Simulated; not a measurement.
# Ga3LaPd2, a composed functional: a self-consistent calculation at fixed positions

Program: an electronic-structure code (development build), plane waves with its own PAW datasets. The cell matches entry 1527127 of the Crystallography Open Database, at 1.022 times its volume per atom.

## Input

Lengths are in Å, energies in eV and positions fractional. Keys for the starting density, mixing and convergence are left out.

```yaml
crystal:
  lattice:
    - [5.483991, 0.0, 0.0]
    - [-2.741995, 4.749276, 0.0]
    - [0.0, 0.0, 4.307332]
  atoms:
    - { symbol: Ga, position: [0.5, 0.0, 0.5] }
    - { symbol: Ga, position: [0.5, 0.5, 0.5] }
    - { symbol: Ga, position: [0.0, 0.5, 0.5] }
    - { symbol: La, position: [0.0, 0.0, 0.0] }
    - { symbol: Pd, position: [0.3333, 0.6667, 0.0] }
    - { symbol: Pd, position: [0.6666, 0.3333, 0.0] }
kpoints:
  mp_grid: { grid: [2, 2, 3], shift: [0, 0, 0] }
magnetization:
  spin_polarized: false
scf:
  occupations: { method: gaussian, width: 0.0299 }
hamiltonian:
  pseudopotentials: { kind: paw }
  xc: { preset: r2scan0, exx: 0.263 }
basis:
  ecutwfc: 500
```

## Result

The hybrid ran on the mesh above. Its free energy and density were then corrected to a 4×4×4 mesh, by adding the change that an r2SCAN run showed between the two meshes.

- Free energy: -31606.1628 eV per cell, -5267.6938 eV per atom (its zero depends on the PAW datasets)
- Valence electrons: 86
- k-points at the start of the run: 6
- Spin: not polarised

Electrons near each atom are the smooth valence density's integral over a sphere (radii in Å: Ga 1.40, La 1.40, Pd 1.40). The spheres may overlap, only waves up to 11 Å⁻¹ are summed, and the values aren't ionic charges.

| Atom | Electrons |
|---|---|
| Ga 1 | 12.11 |
| Ga 2 | 12.12 |
| Ga 3 | 12.12 |
| La 4 | 8.06 |
| Pd 5 | 17.50 |
| Pd 6 | 17.50 |

Long-wave Fourier components of the smooth valence density, as its integral over the cell times exp(-iG·r), in electrons:

| h k l | d, Å | Re | Im |
|---|---|---|---|
| 0 1 0 | 4.749 | -19.1 | 0.00 |
| 1 0 0 | 4.749 | -19.1 | 0.00 |
| 1 -1 0 | 4.749 | -19.1 | 0.00 |
| 0 0 1 | 4.307 | 3.42 | 0.00 |
| 0 1 1 | 3.191 | 1.46 | 0.00 |
| 0 1 -1 | 3.191 | 1.46 | 0.00 |
| 1 0 1 | 3.191 | 1.45 | 0.00 |
| 1 0 -1 | 3.191 | 1.45 | 0.00 |
| 1 -1 1 | 3.191 | 1.45 | 0.00 |
| 1 -1 -1 | 3.191 | 1.45 | 0.00 |
| 1 1 0 | 2.742 | 16.2 | 0.01 |
| 1 -2 0 | 2.742 | 16.2 | 0.01 |
| 2 -1 0 | 2.742 | 16.2 | 0.01 |
| 0 2 0 | 2.375 | 16.6 | 0.00 |

This state isn't known to be the ground state.
